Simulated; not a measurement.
# Rb2Pa2F12, PBE: a self-consistent calculation at fixed positions

Program: an electronic-structure code (development build), plane waves with its own PAW datasets. The cell is strained, with displaced atoms. It was generated, and needn't be a real material.

## Input

Lengths are in Å, energies in eV and positions fractional. Keys for the starting density, mixing and convergence are left out.

```yaml
crystal:
  lattice:
    - [4.10436, 6.06033, 0.109515]
    - [4.146288, -6.088392, -0.305071]
    - [0.142405, -0.202063, -6.062912]
  atoms:
    - { symbol: Rb, position: [0.261618, 0.773714, 0.542214] }
    - { symbol: Rb, position: [0.752943, 0.261057, 0.466029] }
    - { symbol: Pa, position: [0.508708, 0.998104, 0.002606] }
    - { symbol: Pa, position: [0.002638, 0.503744, 0.987623] }
    - { symbol: F, position: [0.432668, 0.571274, 0.861185] }
    - { symbol: F, position: [0.074883, 0.92116, 0.867338] }
    - { symbol: F, position: [0.580186, 0.441205, 0.147911] }
    - { symbol: F, position: [0.945962, 0.066447, 0.142402] }
    - { symbol: F, position: [0.695061, 0.932161, 0.747258] }
    - { symbol: F, position: [0.807481, 0.579501, 0.750315] }
    - { symbol: F, position: [0.922122, 0.683074, 0.267453] }
    - { symbol: F, position: [0.563257, 0.809874, 0.236312] }
    - { symbol: F, position: [0.3108, 0.075566, 0.261717] }
    - { symbol: F, position: [0.17907, 0.423783, 0.239141] }
    - { symbol: F, position: [0.070205, 0.309013, 0.743492] }
    - { symbol: F, position: [0.430989, 0.199785, 0.734289] }
kpoints:
  mp_grid: { grid: [3, 3, 3], shift: [0.0, 0.0, 0.5] }
magnetization:
  spin_polarized: false
scf:
  occupations: { method: fermi_dirac }
  lower_state_search: "off"
hamiltonian:
  pseudopotentials: { kind: paw }
  xc: pbe
basis:
  ecutwfc: 420
```

## Result

- Free energy: -43537.0373 eV per cell, -2721.0648 eV per atom (its zero depends on the PAW datasets)
- Energy extrapolated to zero smearing: -43536.9353 eV per cell
- Valence electrons: 128
- k-points at the start of the run: 14
- Spin: not polarised

Electrons near each atom are the smooth valence density's integral over a sphere (radii in Å: Rb 1.40, Pa 1.40, F 0.96). The spheres may overlap, only waves up to 11 Å⁻¹ are summed, and the values aren't ionic charges.

| Atom | Electrons |
|---|---|
| Rb 1 | 7.49 |
| Rb 2 | 7.49 |
| Pa 3 | 9.57 |
| Pa 4 | 9.50 |
| F 5 | 6.51 |
| F 6 | 6.52 |
| F 7 | 6.51 |
| F 8 | 6.50 |
| F 9 | 6.61 |
| F 10 | 6.62 |
| F 11 | 6.58 |
| F 12 | 6.68 |
| F 13 | 6.59 |
| F 14 | 6.63 |
| F 15 | 6.60 |
| F 16 | 6.59 |

Long-wave Fourier components of the smooth valence density, as the integral over the cell of the density times exp(-iG·r), in electrons:

| h k l | d, Å | Re | Im |
|---|---|---|---|
| 0 1 0 | 6.832 | -0.06 | 0.75 |
| 1 0 0 | 6.804 | 0.22 | 0.42 |
| 1 -1 0 | 6.064 | -10.9 | -1.27 |
| 0 0 1 | 6.048 | 20.7 | 0.51 |
| 0 1 1 | 4.711 | 0.08 | 1.64 |
| 1 0 1 | 4.522 | -1.05 | -0.04 |
| 1 0 -1 | 4.518 | 1.90 | -0.09 |
| 1 -1 -1 | 4.434 | 7.51 | 3.63 |
| 0 1 -1 | 4.365 | -1.74 | 2.18 |
| 1 -1 1 | 4.145 | 6.62 | 2.31 |
| 1 1 0 | 4.122 | -14.6 | -2.72 |
| 1 -2 0 | 3.636 | -1.26 | 0.99 |
| 2 -1 0 | 3.623 | 1.16 | -0.14 |
| 1 1 1 | 3.483 | -7.81 | 1.13 |

This state isn't known to be the ground state.
